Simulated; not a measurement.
# PtAg2GaSb, r2SCAN: a self-consistent calculation at fixed positions

Program: an electronic-structure code (development build), plane waves with its own PAW datasets. The cell is a crystal's, with a point defect. It was generated, and needn't be a real material.

## Input

Lengths are in Å, energies in eV and positions fractional. Keys for the starting density, mixing and convergence are left out.

```yaml
crystal:
  lattice:
    - [0.000546, 4.40282, 0.045016]
    - [4.397338, 0.000546, 0.077024]
    - [2.108066, 2.148572, -5.166061]
  atoms:
    - { symbol: Pt, position: [0.025803, 0.019324, 0.963811] }
    - { symbol: Ag, position: [0.708776, 0.231938, 0.454422] }
    - { symbol: Ag, position: [0.28217, 0.727082, 0.500576] }
    - { symbol: Ga, position: [0.349814, 0.370742, 0.290768] }
    - { symbol: Sb, position: [0.523994, 0.600696, 0.791149] }
kpoints:
  mp_grid: { grid: [5, 5, 4], shift: [0.5, 0.5, 0.5] }
magnetization:
  spin_polarized: false
scf:
  occupations: { method: fermi_dirac }
  lower_state_search: "off"
hamiltonian:
  pseudopotentials: { kind: paw }
  xc: r2scan
basis:
  ecutwfc: 500
```

## Result

- Free energy: -38029.6002 eV per cell, -7605.9200 eV per atom (its zero depends on the PAW datasets)
- Energy extrapolated to zero smearing: -38029.5604 eV per cell
- Valence electrons: 84
- k-points at the start of the run: 50
- Spin: not polarised

Electrons near each atom are the smooth valence density's integral over a sphere (radii in Å: Pt 1.40, Ag 1.40, Ga 1.40, Sb 1.40). The spheres may overlap, only waves up to 11 Å⁻¹ are summed, and the values aren't ionic charges.

| Atom | Electrons |
|---|---|
| Pt 1 | 16.69 |
| Ag 2 | 18.38 |
| Ag 3 | 18.48 |
| Ga 4 | 12.63 |
| Sb 5 | 13.34 |

Long-wave Fourier components of the smooth valence density, as its integral over the cell times exp(-iG·r), in electrons:

| h k l | d, Å | Re | Im |
|---|---|---|---|
| 0 0 1 | 5.224 | -17.0 | -0.26 |
| 0 1 0 | 4.103 | -2.92 | -2.84 |
| 1 0 0 | 4.087 | -10.4 | -9.21 |
| 1 0 1 | 4.027 | 13.4 | 0.80 |
| 0 1 1 | 4.002 | -4.15 | 2.41 |
| 1 -1 0 | 3.111 | 3.57 | 7.47 |
| 1 1 1 | 3.110 | 5.24 | -3.87 |
| 0 1 -1 | 2.777 | 23.9 | 0.01 |
| 1 0 -1 | 2.759 | 18.5 | 0.93 |
| 1 1 0 | 2.719 | 36.1 | 3.47 |
| 1 0 2 | 2.705 | 12.3 | -2.19 |
| 1 -1 1 | 2.685 | 28.0 | 2.01 |
| 0 1 2 | 2.684 | 26.3 | 0.88 |
| 1 -1 -1 | 2.661 | 33.5 | -6.14 |

This state isn't known to be the ground state.
